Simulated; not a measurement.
# O4Na2Mn2, r2SCAN: a self-consistent calculation at fixed positions

Program: an electronic-structure code (development build), plane waves with its own PAW datasets. The cell matches entry 1527919 of the Crystallography Open Database, at 1.036 times its volume per atom.

## Input

Lengths are in Å, energies in eV and positions fractional. Keys for the starting density, mixing and convergence are left out.

```yaml
crystal:
  lattice:
    - [4.82705773, 0.0, 0.0]
    - [0.0, 2.88611502, 0.0]
    - [0.0, 0.0, 6.38547889]
  atoms:
    - { symbol: O, position: [0.25, 0.75, 0.875] }
    - { symbol: O, position: [0.75, 0.25, 0.125] }
    - { symbol: Na, position: [0.25, 0.25, 0.125] }
    - { symbol: Na, position: [0.75, 0.75, 0.875] }
    - { symbol: Mn, position: [0.25, 0.25, 0.625] }
    - { symbol: Mn, position: [0.75, 0.75, 0.375] }
    - { symbol: O, position: [0.25, 0.75, 0.375] }
    - { symbol: O, position: [0.75, 0.25, 0.625] }
kpoints:
  mp_grid: { grid: [4, 6, 3], shift: [0.0, 0.0, 0.0] }
magnetization:
  spin_polarized: true
scf:
  occupations: { method: fermi_dirac }
hamiltonian:
  pseudopotentials: { kind: paw }
  xc: r2scan
basis:
  ecutwfc: 500
```

## Result

- Free energy: -13062.5042 eV per cell, -1632.8130 eV per atom (its zero depends on the PAW datasets)
- Energy extrapolated to zero smearing: -13062.4875 eV per cell
- Valence electrons: 72
- k-points at the start of the run: 38 (the crystal's symmetry wasn't imposed)
- Spin: collinear
- Total spin moment of the cell: about 0.0 μB

Electrons near each atom are the smooth valence density's integral over a sphere (radii in Å: O 0.95, Na 1.40, Mn 1.40). The spheres may overlap, only waves up to 11 Å⁻¹ are summed, and the values aren't ionic charges. The spin moments are the program's own, from other spheres that don't overlap.

| Atom | Electrons | Spin moment, μB |
|---|---|---|
| O 1 | 5.60 | -0.12 |
| O 2 | 5.60 | 0.12 |
| Na 3 | 8.83 | 0.00 |
| Na 4 | 8.83 | 0.00 |
| Mn 5 | 14.06 | 3.66 |
| Mn 6 | 14.06 | -3.66 |
| O 7 | 5.64 | -0.12 |
| O 8 | 5.64 | 0.12 |

Long-wave Fourier components of the smooth valence density, as its integral over the cell times exp(-iG·r), in electrons:

| h k l | d, Å | Re | Im |
|---|---|---|---|
| 0 0 1 | 6.386 | -7.30 | 0.00 |
| 1 0 1 | 3.851 | 5.99 | 0.00 |
| 1 0 -1 | 3.851 | -5.99 | 0.00 |
| 1 0 2 | 2.663 | -15.1 | 0.00 |
| 1 0 -2 | 2.663 | 15.1 | 0.00 |
| 0 1 1 | 2.630 | 4.34 | 0.00 |
| 0 1 -1 | 2.630 | -4.34 | 0.00 |
| 1 1 0 | 2.477 | -14.8 | 0.00 |
| 1 -1 0 | 2.477 | 14.8 | 0.00 |
| 2 0 0 | 2.413 | -44.8 | 0.00 |
| 1 1 1 | 2.309 | 3.78 | 0.00 |
| 1 1 -1 | 2.309 | 3.78 | 0.00 |
| 1 -1 1 | 2.309 | -3.78 | 0.00 |
| 1 -1 -1 | 2.309 | -3.78 | 0.00 |

This state isn't known to be the ground state.
